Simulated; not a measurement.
# La3Pd3Bi3, r2SCAN: a self-consistent calculation at fixed positions

Program: an electronic-structure code (development build), plane waves with its own PAW datasets. The cell is a known structure type with other elements put in, at an estimated volume. It was generated, and needn't be a real material.

## Input

Lengths are in Å, energies in eV and positions fractional. Keys for the starting density, mixing and convergence are left out.

```yaml
crystal:
  lattice:
    - [7.97565395, 0.0, 0.0]
    - [-3.98782697, 6.9071207, 0.0]
    - [0.0, 0.0, 4.07950711]
  atoms:
    - { symbol: La, position: [0.585, 0.0, 0.5] }
    - { symbol: La, position: [0.415, 0.415, 0.5] }
    - { symbol: La, position: [0.0, 0.585, 0.5] }
    - { symbol: Pd, position: [0.0, 0.0, 0.5] }
    - { symbol: Bi, position: [0.245, 0.0, 0.0] }
    - { symbol: Bi, position: [0.755, 0.755, 0.0] }
    - { symbol: Bi, position: [0.0, 0.245, 0.0] }
    - { symbol: Pd, position: [0.3333, 0.6667, 0.0] }
    - { symbol: Pd, position: [0.6667, 0.3333, 0.0] }
kpoints:
  mp_grid: { grid: [3, 3, 5], shift: [0.0, 0.0, 0.0] }
magnetization:
  spin_polarized: false
scf:
  occupations: { method: fermi_dirac }
  lower_state_search: "off"
hamiltonian:
  pseudopotentials: { kind: paw }
  xc: r2scan
basis:
  ecutwfc: 500
```

## Result

- Free energy: -76992.0928 eV per cell, -8554.6770 eV per atom (its zero depends on the PAW datasets)
- Energy extrapolated to zero smearing: -76991.9994 eV per cell
- Valence electrons: 132
- k-points at the start of the run: 12
- Spin: not polarised

Electrons near each atom are the smooth valence density's integral over a sphere (radii in Å: La 1.40, Pd 1.40, Bi 1.40). The spheres may overlap, only waves up to 11 Å⁻¹ are summed, and the values aren't ionic charges.

| Atom | Electrons |
|---|---|
| La 1 | 8.19 |
| La 2 | 8.19 |
| La 3 | 8.19 |
| Pd 4 | 17.45 |
| Bi 5 | 13.00 |
| Bi 6 | 13.00 |
| Bi 7 | 13.00 |
| Pd 8 | 17.33 |
| Pd 9 | 17.33 |

Long-wave Fourier components of the smooth valence density, as the integral over the cell of the density times exp(-iG·r), in electrons:

| h k l | d, Å | Re | Im |
|---|---|---|---|
| 1 0 0 | 6.907 | 7.53 | 0.00 |
| 0 1 0 | 6.907 | 7.53 | 0.00 |
| 1 -1 0 | 6.907 | 7.51 | 0.00 |
| 0 0 1 | 4.080 | 27.1 | 0.00 |
| 1 1 0 | 3.988 | 25.2 | -8.62 |
| 1 -2 0 | 3.988 | 25.2 | -8.62 |
| 2 -1 0 | 3.988 | 25.2 | 8.62 |
| 0 1 1 | 3.513 | -12.7 | 0.00 |
| 0 1 -1 | 3.513 | -12.7 | 0.00 |
| 1 0 1 | 3.513 | -12.7 | 0.00 |
| 1 0 -1 | 3.513 | -12.7 | 0.00 |
| 1 -1 1 | 3.513 | -12.7 | 0.00 |
| 1 -1 -1 | 3.513 | -12.7 | 0.00 |
| 2 0 0 | 3.454 | 0.49 | 0.00 |

This state isn't known to be the ground state.
